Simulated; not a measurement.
# Mo2O8Cl2Fe2, a composed functional: a self-consistent calculation at fixed positions

Program: an electronic-structure code (development build), plane waves with its own PAW datasets. The cell is disordered. It was generated, and needn't be a real material.

## Input

Lengths are in Å, energies in eV and positions fractional. Keys for the starting density, mixing and convergence are left out.

```yaml
crystal:
  lattice:
    - [5.971378, -0.786273, 1.231283]
    - [-0.619378, 6.037004, -1.124154]
    - [-1.069349, -0.063338, 6.797574]
  atoms:
    - { symbol: Mo, position: [0.801576, 0.501124, 0.847617] }
    - { symbol: Mo, position: [0.145409, 0.960124, 0.670403] }
    - { symbol: O, position: [0.029899, 0.170324, 0.247891] }
    - { symbol: O, position: [0.523576, 0.858782, 0.799319] }
    - { symbol: O, position: [0.623048, 0.211874, 0.139769] }
    - { symbol: O, position: [0.336122, 0.408941, 0.830309] }
    - { symbol: O, position: [0.884627, 0.202043, 0.527796] }
    - { symbol: O, position: [0.519689, 0.361159, 0.518496] }
    - { symbol: O, position: [0.167284, 0.504025, 0.563325] }
    - { symbol: O, position: [0.881182, 0.113374, 0.967647] }
    - { symbol: Cl, position: [0.266858, 0.942057, 0.088313] }
    - { symbol: Cl, position: [0.538547, 0.977336, 0.388326] }
    - { symbol: Fe, position: [0.895707, 0.580919, 0.315706] }
    - { symbol: Fe, position: [0.381452, 0.506566, 0.218414] }
kpoints:
  mp_grid: { grid: [3, 3, 3], shift: [0.0, 0.5, 0.5] }
magnetization:
  spin_polarized: false
scf:
  occupations: { method: fermi_dirac }
  lower_state_search: "off"
hamiltonian:
  pseudopotentials: { kind: paw }
  xc: { exchange: { rpbe: 0.2, pbe: 0.8 }, correlation: lyp }
basis:
  ecutwfc: 420
```

## Result

- Free energy: -25543.9740 eV per cell, -1824.5696 eV per atom (its zero depends on the PAW datasets)
- Energy extrapolated to zero smearing: -25543.4675 eV per cell
- Valence electrons: 122
- k-points at the start of the run: 14
- Spin: not polarised

Electrons near each atom are the smooth valence density's integral over a sphere (radii in Å: Mo 1.40, O 0.95, Cl 1.28, Fe 1.40). The spheres may overlap, only waves up to 11 Å⁻¹ are summed, and the values aren't ionic charges.

| Atom | Electrons |
|---|---|
| Mo 1 | 11.73 |
| Mo 2 | 11.75 |
| O 3 | 5.19 |
| O 4 | 5.19 |
| O 5 | 5.24 |
| O 6 | 5.23 |
| O 7 | 5.22 |
| O 8 | 5.23 |
| O 9 | 5.21 |
| O 10 | 5.18 |
| Cl 11 | 5.94 |
| Cl 12 | 5.96 |
| Fe 13 | 14.73 |
| Fe 14 | 14.67 |

Long-wave Fourier components of the smooth valence density, as its integral over the cell times exp(-iG·r), in electrons:

| h k l | d, Å | Re | Im |
|---|---|---|---|
| 0 0 1 | 6.777 | -4.03 | -9.11 |
| 1 0 0 | 5.938 | 3.77 | -1.33 |
| 0 1 0 | 5.878 | -16.5 | -8.57 |
| 0 1 -1 | 4.860 | 4.12 | -13.9 |
| 1 -1 0 | 4.839 | -2.65 | -6.83 |
| 1 0 1 | 4.473 | -5.17 | 6.83 |
| 1 0 -1 | 4.459 | -7.87 | -0.55 |
| 1 -1 1 | 4.228 | 7.95 | 3.26 |
| 0 1 1 | 4.114 | -0.13 | 12.0 |
| 1 1 0 | 3.729 | 8.65 | -5.08 |
| 1 -1 -1 | 3.701 | -1.56 | 1.17 |
| 1 1 -1 | 3.420 | -5.86 | -6.16 |
| 0 0 2 | 3.389 | -19.5 | 3.19 |
| 0 1 -2 | 3.174 | 21.0 | 2.77 |

This state isn't known to be the ground state.
